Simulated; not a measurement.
# V2Ni2Y, PBE with spin-orbit coupling: a self-consistent calculation at fixed positions

Program: an electronic-structure code (development build), plane waves with its own PAW datasets. The cell is a known structure type with other elements put in, at an estimated volume. It was generated, and needn't be a real material.

## Input

Lengths are in Å, energies in eV and positions fractional. Keys for the starting density, mixing and convergence are left out.

```yaml
crystal:
  lattice:
    - [0.0, 3.932371, 0.0]
    - [3.932371, 0.0, 0.0]
    - [1.966186, 1.966186, -4.742883]
  atoms:
    - { symbol: V, position: [0.37, 0.37, 0.26] }
    - { symbol: V, position: [0.63, 0.63, 0.74] }
    - { symbol: Ni, position: [0.75, 0.25, 0.5] }
    - { symbol: Ni, position: [0.25, 0.75, 0.5] }
    - { symbol: "Y", position: [0.0, 0.0, 0.0] }
kpoints:
  mp_grid: { grid: [5, 5, 4], shift: [0.5, 0.5, 0.0] }
magnetization:
  noncollinear: true
  spin_orbit: true
scf:
  occupations: { method: fermi_dirac }
hamiltonian:
  pseudopotentials: { kind: paw_fr }
  xc: pbe
basis:
  ecutwfc: 420
```

## Result

- Free energy: -21353.5577 eV per cell, -4270.7115 eV per atom (its zero depends on the PAW datasets)
- Energy extrapolated to zero smearing: -21353.4506 eV per cell
- Valence electrons: 73
- k-points at the start of the run: 33
- Spin: spinor wavefunctions, with every site's spin moment under 0.01 μB

Electrons near each atom are the smooth valence density's integral over a sphere (radii in Å: V 1.40, Ni 1.38, Y 1.40). The spheres may overlap, only waves up to 11 Å⁻¹ are summed, and the values aren't ionic charges.

| Atom | Electrons |
|---|---|
| V 1 | 12.66 |
| V 2 | 12.66 |
| Ni 3 | 18.18 |
| Ni 4 | 18.18 |
| Y 5 | 9.04 |

Long-wave Fourier components of the smooth valence density, as its integral over the cell times exp(-iG·r), in electrons:

| h k l | d, Å | Re | Im |
|---|---|---|---|
| 0 0 1 | 4.743 | -25.3 | 0.00 |
| 0 1 0 | 3.633 | -6.54 | 0.00 |
| 0 1 1 | 3.633 | -6.54 | 0.00 |
| 1 0 0 | 3.633 | -6.54 | 0.00 |
| 1 0 1 | 3.633 | -6.54 | 0.00 |
| 1 1 1 | 2.781 | -5.64 | 0.00 |
| 1 -1 0 | 2.781 | -5.63 | 0.00 |
| 0 1 2 | 2.464 | 14.9 | 0.00 |
| 0 1 -1 | 2.464 | 14.9 | 0.00 |
| 1 0 2 | 2.464 | 14.9 | 0.00 |
| 1 0 -1 | 2.464 | 14.9 | 0.00 |
| 1 1 0 | 2.399 | 26.9 | 0.00 |
| 1 1 2 | 2.399 | 26.9 | 0.00 |
| 1 -1 1 | 2.399 | 26.9 | 0.00 |

This state isn't known to be the ground state.
